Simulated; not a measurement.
# O2TmRb, a composed functional: a self-consistent calculation at fixed positions

Program: an electronic-structure code (development build), plane waves with its own PAW datasets. The cell matches entry 1528051 of the Crystallography Open Database, at 0.987 times its volume per atom.

## Input

Lengths are in Å, energies in eV and positions fractional. Keys for the starting density, mixing and convergence are left out.

```yaml
crystal:
  lattice:
    - [1.71271562, 0.98883437, 6.43928296]
    - [-1.71271562, 0.98883437, 6.43928296]
    - [0.0, -1.97766874, 6.43928296]
  atoms:
    - { symbol: O, position: [0.223, 0.223, 0.223] }
    - { symbol: O, position: [0.777, 0.777, 0.777] }
    - { symbol: Tm, position: [0.5, 0.5, 0.5] }
    - { symbol: Rb, position: [0.0, 0.0, 0.0] }
kpoints:
  mp_grid: { grid: [6, 6, 6], shift: [0.5, 0.5, 0.5] }
magnetization:
  spin_polarized: false
scf:
  occupations: { method: gaussian, width: 0.0943 }
  lower_state_search: "off"
hamiltonian:
  pseudopotentials: { kind: paw }
  xc: { exchange: rpbe, correlation: lyp }
basis:
  ecutwfc: 420
```

## Result

- Free energy: -17330.7467 eV per cell, -4332.6867 eV per atom (its zero depends on the PAW datasets)
- Energy extrapolated to zero smearing: -17330.7092 eV per cell
- Valence electrons: 44
- k-points at the start of the run: 28
- Spin: not polarised

Electrons near each atom are the smooth valence density's integral over a sphere (radii in Å: O 0.95, Tm 1.40, Rb 1.40). The spheres may overlap, only waves up to 11 Å⁻¹ are summed, and the values aren't ionic charges.

| Atom | Electrons |
|---|---|
| O 1 | 5.70 |
| O 2 | 5.70 |
| Tm 3 | 21.08 |
| Rb 4 | 7.53 |

Long-wave Fourier components of the smooth valence density, as its integral over the cell times exp(-iG·r), in electrons:

| h k l | d, Å | Re | Im |
|---|---|---|---|
| 1 1 1 | 6.439 | -19.0 | 0.00 |
| 2 2 2 | 3.220 | 15.8 | 0.00 |
| 0 1 0 | 2.932 | -9.91 | 0.00 |
| 1 0 0 | 2.932 | -9.91 | 0.00 |
| 0 0 1 | 2.932 | -9.91 | 0.00 |
| 0 1 1 | 2.836 | 10.7 | 0.00 |
| 1 0 1 | 2.836 | 10.7 | 0.00 |
| 1 1 0 | 2.836 | 10.7 | 0.00 |
| 1 2 1 | 2.528 | 23.7 | 0.00 |
| 1 1 2 | 2.528 | 23.7 | 0.00 |
| 2 1 1 | 2.528 | 23.7 | 0.00 |
| 1 2 2 | 2.353 | -5.02 | 0.00 |
| 2 1 2 | 2.353 | -5.02 | 0.00 |
| 2 2 1 | 2.353 | -5.02 | 0.00 |

This state isn't known to be the ground state.
